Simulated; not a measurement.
# Ni2B2Yb, a composed functional: a self-consistent calculation at fixed positions

Program: an electronic-structure code (development build), plane waves with its own PAW datasets. The cell is a known structure type with other elements put in, then strained and with its atoms displaced. It was generated, and needn't be a real material.

## Input

Lengths are in Å, energies in eV and positions fractional. Keys for the starting density, mixing and convergence are left out.

```yaml
crystal:
  lattice:
    - [-0.041297, 3.52299, 0.020597]
    - [3.475474, -0.041297, -0.048666]
    - [1.781907, 1.713413, -4.709468]
  atoms:
    - { symbol: Ni, position: [0.741984, 0.215485, 0.459792] }
    - { symbol: Ni, position: [0.215745, 0.750535, 0.555959] }
    - { symbol: B, position: [0.293042, 0.357574, 0.289837] }
    - { symbol: B, position: [0.729321, 0.666111, 0.741089] }
    - { symbol: Yb, position: [0.004947, 0.030628, 0.014764] }
kpoints:
  mp_grid: { grid: [5, 6, 4], shift: [0.0, 0.0, 0.0] }
magnetization:
  spin_polarized: false
scf:
  occupations: { method: cold, width: 0.0477 }
  lower_state_search: "off"
hamiltonian:
  pseudopotentials: { kind: paw }
  xc:
    exchange: { pbe: { weight: 1.0, kappa: 0.722, mu: 0.2617 } }
    correlation: pbe
basis:
  ecutwfc: 420
```

## Result

- Free energy: -25869.8761 eV per cell, -5173.9752 eV per atom (its zero depends on the PAW datasets)
- Energy extrapolated to zero smearing: -25869.8759 eV per cell
- Valence electrons: 66
- k-points at the start of the run: 62
- Spin: not polarised

Electrons near each atom are the smooth valence density's integral over a sphere (radii in Å: Ni 1.38, B 1.15, Yb 1.40). The spheres may overlap, only waves up to 11 Å⁻¹ are summed, and the values aren't ionic charges.

| Atom | Electrons |
|---|---|
| Ni 1 | 18.55 |
| Ni 2 | 18.64 |
| B 3 | 3.03 |
| B 4 | 3.37 |
| Yb 5 | 22.27 |

Long-wave Fourier components of the smooth valence density, as its integral over the cell times exp(-iG·r), in electrons:

| h k l | d, Å | Re | Im |
|---|---|---|---|
| 0 0 1 | 4.694 | -11.0 | -0.30 |
| 1 0 0 | 3.310 | 19.2 | -0.17 |
| 0 1 1 | 3.288 | 2.86 | -5.13 |
| 1 0 1 | 3.286 | 20.4 | -1.13 |
| 0 1 0 | 3.229 | 18.1 | -2.82 |
| 1 -1 0 | 2.503 | -8.04 | 1.68 |
| 1 1 1 | 2.445 | -7.50 | -9.19 |
| 0 1 2 | 2.358 | 29.7 | -5.33 |
| 1 0 -1 | 2.352 | 6.71 | -0.77 |
| 0 0 2 | 2.347 | 31.1 | -4.14 |
| 1 0 2 | 2.326 | 2.42 | -3.55 |
| 0 1 -1 | 2.294 | 19.2 | -0.61 |
| 1 -1 -1 | 2.234 | 31.9 | 4.79 |
| 1 -1 1 | 2.183 | 35.5 | 0.34 |

This state isn't known to be the ground state.
